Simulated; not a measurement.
# O3PbTi, a composed functional: a self-consistent calculation at fixed positions

Program: an electronic-structure code (development build), plane waves with its own PAW datasets. The cell is strained, with displaced atoms. It was generated, and needn't be a real material.

## Input

Lengths are in Å, energies in eV and positions fractional. Keys for the starting density, mixing and convergence are left out.

```yaml
crystal:
  lattice:
    - [4.00521699, -0.03743478, -0.0496044]
    - [-0.03743478, 3.98094106, 0.00903446]
    - [-0.0525383, 0.00956881, 4.12012556]
  atoms:
    - { symbol: O, position: [0.50153815, 0.96449507, 0.62049008] }
    - { symbol: O, position: [0.0078609, 0.49320905, 0.57292644] }
    - { symbol: O, position: [0.5075568, 0.48153609, 0.11496816] }
    - { symbol: Pb, position: [0.01820738, 0.96911172, 0.0025065] }
    - { symbol: Ti, position: [0.50381088, 0.50347779, 0.52417475] }
kpoints:
  mp_grid: { grid: [3, 3, 3], shift: [0, 0, 0] }
magnetization:
  spin_polarized: false
scf:
  occupations: { method: fermi_dirac, width: 0.068 }
hamiltonian:
  pseudopotentials: { kind: paw }
  xc:
    exchange: pbe
    correlation: pbe
    exx: { coeff: 0.449, omega: 0.214 }
basis:
  ecutwfc: 420
```

## Result

The hybrid ran on the mesh above. Its free energy and density were then corrected to a 5×5×5 mesh, by adding the change that a PBE run showed between the two meshes.

- Free energy: -16116.8757 eV per cell, -3223.3751 eV per atom (its zero depends on the PAW datasets)
- Valence electrons: 44
- k-points at the start of the run: 14
- Spin: not polarised

Electrons near each atom are the smooth valence density's integral over a sphere (radii in Å: O 0.95, Pb 1.40, Ti 1.40). The spheres may overlap, only waves up to 11 Å⁻¹ are summed, and the values aren't ionic charges.

| Atom | Electrons |
|---|---|
| O 1 | 5.77 |
| O 2 | 5.75 |
| O 3 | 5.82 |
| Pb 4 | 11.73 |
| Ti 5 | 12.06 |

Long-wave Fourier components of the smooth valence density, as the integral over the cell of the density times exp(-iG·r), in electrons:

| h k l | d, Å | Re | Im |
|---|---|---|---|
| 0 0 1 | 4.119 | -3.63 | 3.56 |
| 1 0 0 | 4.004 | -4.34 | -0.83 |
| 0 1 0 | 3.980 | -4.57 | 2.34 |
| 1 0 -1 | 2.908 | 9.70 | -1.36 |
| 0 1 1 | 2.868 | 10.3 | 3.05 |
| 0 1 -1 | 2.856 | 12.2 | -2.50 |
| 1 -1 0 | 2.849 | 9.15 | -1.40 |
| 1 0 1 | 2.836 | 9.80 | 0.05 |
| 1 1 0 | 2.797 | 9.29 | -0.38 |
| 1 -1 -1 | 2.367 | 9.72 | 2.80 |
| 1 1 -1 | 2.330 | 7.86 | 7.29 |
| 1 -1 1 | 2.321 | 7.09 | -8.81 |
| 1 1 1 | 2.298 | 9.21 | -4.35 |
| 0 0 2 | 2.060 | 11.6 | -10.5 |

This state isn't known to be the ground state.
